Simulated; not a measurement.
# CO2SeBH2Br, r2SCAN: a self-consistent calculation at fixed positions

Program: an electronic-structure code (development build), plane waves with its own PAW datasets. The system is an isolated atom, molecule or cluster in a periodic box.

## Input

Lengths are in Å, energies in eV and positions fractional. Keys for the starting density, mixing and convergence are left out.

```yaml
crystal:
  lattice:
    - [14.106598, 0.0, 0.0]
    - [0.0, 15.718956, 0.0]
    - [0.0, 0.0, 14.994235]
  atoms:
    - { symbol: C, position: [0.516447427, 0.50433404, 0.455163992] }
    - { symbol: O, position: [0.458144613, 0.474147271, 0.386427619] }
    - { symbol: Se, position: [0.410743003, 0.368611406, 0.427274103] }
    - { symbol: O, position: [0.423738558, 0.389127082, 0.549608372] }
    - { symbol: B, position: [0.483740774, 0.469424252, 0.552153091] }
    - { symbol: H, position: [0.589256997, 0.483246643, 0.440808344] }
    - { symbol: Br, position: [0.512682661, 0.631388594, 0.462352013] }
    - { symbol: H, position: [0.531063203, 0.481365521, 0.613572381] }
kpoints:
  mp_grid: { grid: [1, 1, 1], shift: [0.0, 0.0, 0.0] }
magnetization:
  spin_polarized: false
scf:
  occupations: { method: fixed }
  lower_state_search: "off"
hamiltonian:
  pseudopotentials: { kind: paw }
  xc: r2scan
basis:
  ecutwfc: 500
```

## Result

- Free energy: -9844.4029 eV per cell, -1230.5504 eV per atom (its zero depends on the PAW datasets)
- Valence electrons: 44
- k-points at the start of the run: 1
- Spin: not polarised

Electrons near each atom are the smooth valence density's integral over a sphere (radii in Å: C 1.06, O 0.95, Se 1.40, B 1.15, H 0.66, Br 1.40). The spheres may overlap, only waves up to 11 Å⁻¹ are summed, and the values aren't ionic charges.

| Atom | Electrons |
|---|---|
| C 1 | 4.52 |
| O 2 | 5.81 |
| Se 3 | 15.22 |
| O 4 | 5.69 |
| B 5 | 3.48 |
| H 6 | 0.87 |
| Br 7 | 6.13 |
| H 8 | 0.82 |

Long-wave Fourier components of the smooth valence density, as its integral over the cell times exp(-iG·r), in electrons:

| h k l | d, Å | Re | Im |
|---|---|---|---|
| 0 1 0 | 15.719 | -34.4 | -11.9 |
| 0 0 1 | 14.994 | -38.9 | -10.4 |
| 1 0 0 | 14.107 | -39.4 | -11.3 |
| 0 1 1 | 10.850 | 27.1 | 18.3 |
| 0 1 -1 | 10.850 | 33.2 | 2.33 |
| 1 1 0 | 10.499 | 22.6 | 17.6 |
| 1 -1 0 | 10.499 | 39.3 | -1.58 |
| 1 0 1 | 10.274 | 31.4 | 19.0 |
| 1 0 -1 | 10.274 | 38.2 | 0.64 |
| 1 1 1 | 8.600 | -15.0 | -20.1 |
| 1 1 -1 | 8.600 | -24.5 | -10.4 |
| 1 -1 1 | 8.600 | -34.5 | -8.03 |
| 1 -1 -1 | 8.600 | -34.7 | 10.7 |
| 0 2 0 | 7.859 | 12.6 | 17.3 |

This state isn't known to be the ground state.
